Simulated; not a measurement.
# ScHg, revPBE with spin-orbit coupling: a self-consistent calculation at fixed positions

Program: an electronic-structure code (development build), plane waves with its own PAW datasets. The cell matches entry 1522352 of the Crystallography Open Database, at 1.017 times its volume per atom.

## Input

Lengths are in Å, energies in eV and positions fractional. Keys for the starting density, mixing and convergence are left out.

```yaml
crystal:
  lattice:
    - [3.49994037, 0.0, 0.0]
    - [0.0, 3.49994037, 0.0]
    - [0.0, 0.0, 3.49994037]
  atoms:
    - { symbol: Sc, position: [0.5, 0.5, 0.5] }
    - { symbol: Hg, position: [0.0, 0.0, 0.0] }
kpoints:
  mp_grid: { grid: [5, 5, 5], shift: [0.5, 0.5, 0.5] }
magnetization:
  noncollinear: true
  spin_orbit: true
scf:
  occupations: { method: fermi_dirac }
hamiltonian:
  pseudopotentials: { kind: paw_fr }
  xc: revpbe
basis:
  ecutwfc: 420
```

## Result

- Free energy: -16004.3430 eV per cell, -8002.1715 eV per atom (its zero depends on the PAW datasets)
- Energy extrapolated to zero smearing: -16004.3148 eV per cell
- Valence electrons: 31
- k-points at the start of the run: 10
- Spin: spinor wavefunctions, with every site's spin moment under 0.01 μB

Electrons near each atom are the smooth valence density's integral over a sphere (radii in Å: Sc 1.40, Hg 1.40). The spheres may overlap, only waves up to 11 Å⁻¹ are summed, and the values aren't ionic charges.

| Atom | Electrons |
|---|---|
| Sc 1 | 9.43 |
| Hg 2 | 18.75 |

Long-wave Fourier components of the smooth valence density, as its integral over the cell times exp(-iG·r), in electrons:

| h k l | d, Å | Re | Im |
|---|---|---|---|
| 0 0 1 | 3.500 | 6.97 | 0.00 |
| 0 1 0 | 3.500 | 6.97 | 0.00 |
| 1 0 0 | 3.500 | 6.97 | 0.00 |
| 0 1 1 | 2.475 | 15.5 | 0.00 |
| 0 1 -1 | 2.475 | 15.5 | 0.00 |
| 1 0 1 | 2.475 | 15.5 | 0.00 |
| 1 0 -1 | 2.475 | 15.5 | 0.00 |
| 1 1 0 | 2.475 | 15.5 | 0.00 |
| 1 -1 0 | 2.475 | 15.5 | 0.00 |
| 1 1 1 | 2.021 | 3.58 | 0.00 |
| 1 1 -1 | 2.021 | 3.58 | 0.00 |
| 1 -1 1 | 2.021 | 3.58 | 0.00 |
| 1 -1 -1 | 2.021 | 3.58 | 0.00 |
| 0 0 2 | 1.750 | 9.37 | 0.00 |

This state isn't known to be the ground state.
